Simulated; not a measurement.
# Sb2B4O8F2Br12Al2Bi2, LDA: a self-consistent calculation at fixed positions

Program: an electronic-structure code (development build), plane waves with its own PAW datasets. The cell is a stack of two films. It was generated, and needn't be a real material.

## Input

Lengths are in Å, energies in eV and positions fractional. Keys for the starting density, mixing and convergence are left out.

```yaml
crystal:
  lattice:
    - [7.119651, 0.0415, -0.042953]
    - [-0.915676, 6.913528, -0.020387]
    - [-0.084647, -0.053134, 14.113333]
  atoms:
    - { symbol: Sb, position: [0.009859, 0.352787, 0.168118] }
    - { symbol: Sb, position: [0.411716, 0.259922, 0.075363] }
    - { symbol: B, position: [0.006394, 0.779093, 0.101865] }
    - { symbol: B, position: [0.436081, 0.822956, 0.14292] }
    - { symbol: O, position: [0.013874, 0.883872, 0.022353] }
    - { symbol: O, position: [0.420736, 0.756752, 0.219271] }
    - { symbol: F, position: [0.782551, 0.119317, 0.050884] }
    - { symbol: F, position: [0.631522, 0.469337, 0.184568] }
    - { symbol: O, position: [0.988231, 0.561843, 0.111041] }
    - { symbol: O, position: [0.418065, 0.03122, 0.138377] }
    - { symbol: B, position: [0.968044, 0.09952, 0.007836] }
    - { symbol: B, position: [0.434869, 0.521394, 0.227539] }
    - { symbol: O, position: [0.13195, 0.218089, 0.052115] }
    - { symbol: O, position: [0.284688, 0.39502, 0.181718] }
    - { symbol: O, position: [0.013493, 0.863726, 0.172372] }
    - { symbol: O, position: [0.413428, 0.733444, 0.069685] }
    - { symbol: Br, position: [0.850976, 0.875117, 0.826728] }
    - { symbol: Br, position: [0.43561, 0.837247, 0.417012] }
    - { symbol: Al, position: [0.81423, 0.612376, 0.727336] }
    - { symbol: Al, position: [0.474803, 0.126088, 0.516491] }
    - { symbol: Bi, position: [0.539049, 0.023887, 0.834639] }
    - { symbol: Bi, position: [0.775711, 0.661622, 0.417514] }
    - { symbol: Br, position: [0.299748, 0.775753, 0.874508] }
    - { symbol: Br, position: [0.973264, 0.963321, 0.372305] }
    - { symbol: Br, position: [0.522948, 0.57648, 0.651067] }
    - { symbol: Br, position: [0.753623, 0.115016, 0.583265] }
    - { symbol: Br, position: [0.854373, 0.389615, 0.839771] }
    - { symbol: Br, position: [0.438975, 0.322274, 0.409857] }
    - { symbol: Br, position: [0.00728, 0.631011, 0.595692] }
    - { symbol: Br, position: [0.247901, 0.093319, 0.654242] }
    - { symbol: Br, position: [0.997875, 0.458525, 0.350233] }
    - { symbol: Br, position: [0.304883, 0.259028, 0.91327] }
kpoints:
  mp_grid: { grid: [3, 3, 2], shift: [0.5, 0.5, 0.5] }
magnetization:
  spin_polarized: false
scf:
  occupations: { method: fermi_dirac, width: 0.0215 }
  lower_state_search: "off"
hamiltonian:
  pseudopotentials: { kind: paw }
  xc: lda
basis:
  ecutwfc: 420
```

## Result

- Free energy: -76824.4068 eV per cell, -2400.7627 eV per atom (its zero depends on the PAW datasets)
- Energy extrapolated to zero smearing: -76824.3973 eV per cell
- Valence electrons: 224
- k-points at the start of the run: 9
- Spin: not polarised

Electrons near each atom are the smooth valence density's integral over a sphere (radii in Å: Sb 1.40, B 1.15, O 0.95, F 0.96, Br 1.40, Al 1.40, Bi 1.40). The spheres may overlap, only waves up to 11 Å⁻¹ are summed, and the values aren't ionic charges.

| Atom | Electrons |
|---|---|
| Sb 1 | 14.06 |
| Sb 2 | 13.73 |
| B 3 | 6.15 |
| B 4 | 6.87 |
| O 5 | 5.87 |
| O 6 | 6.02 |
| F 7 | 6.70 |
| F 8 | 6.65 |
| O 9 | 5.97 |
| O 10 | 5.85 |
| B 11 | 3.79 |
| B 12 | 3.40 |
| O 13 | 5.89 |
| O 14 | 5.92 |
| O 15 | 5.98 |
| O 16 | 5.92 |
| Br 17 | 6.22 |
| Br 18 | 6.11 |
| Al 19 | 2.51 |
| Al 20 | 2.64 |
| Bi 21 | 12.87 |
| Bi 22 | 12.82 |
| Br 23 | 6.14 |
| Br 24 | 6.08 |
| Br 25 | 6.10 |
| Br 26 | 6.15 |
| Br 27 | 6.13 |
| Br 28 | 6.24 |
| Br 29 | 6.09 |
| Br 30 | 6.01 |
| Br 31 | 6.23 |
| Br 32 | 6.28 |

Long-wave Fourier components of the smooth valence density, as its integral over the cell times exp(-iG·r), in electrons:

| h k l | d, Å | Re | Im |
|---|---|---|---|
| 0 0 1 | 14.112 | 38.0 | -35.7 |
| 1 0 0 | 7.063 | -3.40 | -3.94 |
| 0 0 2 | 7.056 | 5.16 | -25.9 |
| 0 1 0 | 6.919 | 2.30 | -5.34 |
| 1 0 -1 | 6.349 | 11.4 | -11.4 |
| 1 0 1 | 6.284 | -10.8 | -33.0 |
| 0 1 -1 | 6.231 | 15.6 | -46.6 |
| 0 1 1 | 6.194 | 11.2 | 1.48 |
| 1 -1 0 | 5.285 | 0.92 | -8.72 |
| 1 0 -2 | 5.024 | 22.2 | 6.16 |
| 1 0 2 | 4.960 | -15.3 | -6.41 |
| 0 1 -2 | 4.959 | 30.9 | -17.9 |
| 1 -1 -1 | 4.956 | -10.2 | 17.5 |
| 1 -1 1 | 4.943 | -2.83 | -2.58 |

This state isn't known to be the ground state.
